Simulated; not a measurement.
# CoO2H, PBE: a self-consistent calculation at fixed positions

Program: an electronic-structure code (development build), plane waves with its own PAW datasets. The cell matches entry 9009884 of the Crystallography Open Database, at 1.030 times its volume per atom.

## Input

Lengths are in Å, energies in eV and positions fractional. Keys for the starting density, mixing and convergence are left out.

```yaml
crystal:
  lattice:
    - [1.43965052, 0.83117978, 4.42684203]
    - [-1.43965052, 0.83117978, 4.42684203]
    - [0.0, -1.66236966, 4.42684203]
  atoms:
    - { symbol: Co, position: [0.0, 0.0, 0.0] }
    - { symbol: O, position: [0.4051, 0.4051, 0.4051] }
    - { symbol: O, position: [0.5949, 0.5949, 0.5949] }
    - { symbol: H, position: [0.5, 0.5, 0.5] }
kpoints:
  mp_grid: { grid: [7, 7, 7], shift: [0.0, 0.0, 0.0] }
magnetization:
  spin_polarized: false
scf:
  occupations: { method: fermi_dirac }
  lower_state_search: "off"
hamiltonian:
  pseudopotentials: { kind: paw }
  xc: pbe
basis:
  ecutwfc: 420
```

## Result

- Free energy: -6276.0652 eV per cell, -1569.0163 eV per atom (its zero depends on the PAW datasets)
- Energy extrapolated to zero smearing: -6276.0640 eV per cell
- Valence electrons: 30
- k-points at the start of the run: 44
- Spin: not polarised

Electrons near each atom are the smooth valence density's integral over a sphere (radii in Å: Co 1.39, O 0.95, H 0.66). The spheres may overlap, only waves up to 11 Å⁻¹ are summed, and the values aren't ionic charges.

| Atom | Electrons |
|---|---|
| Co 1 | 17.84 |
| O 2 | 5.75 |
| O 3 | 5.75 |
| H 4 | 0.73 |

Long-wave Fourier components of the smooth valence density, as its integral over the cell times exp(-iG·r), in electrons:

| h k l | d, Å | Re | Im |
|---|---|---|---|
| 1 1 1 | 4.427 | 16.0 | 0.00 |
| 0 0 1 | 2.451 | 4.45 | 0.00 |
| 0 1 0 | 2.451 | 4.45 | 0.00 |
| 1 0 0 | 2.451 | 4.45 | 0.00 |
| 1 0 1 | 2.334 | 13.9 | 0.00 |
| 1 1 0 | 2.334 | 13.9 | 0.00 |
| 0 1 1 | 2.334 | 13.9 | 0.00 |
| 2 2 2 | 2.213 | 4.50 | 0.00 |
| 1 1 2 | 1.994 | 5.52 | 0.00 |
| 2 1 1 | 1.994 | 5.52 | 0.00 |
| 1 2 1 | 1.994 | 5.52 | 0.00 |
| 2 1 2 | 1.818 | 13.6 | 0.00 |
| 1 2 2 | 1.818 | 13.6 | 0.00 |
| 2 2 1 | 1.818 | 13.6 | 0.00 |

This state isn't known to be the ground state.
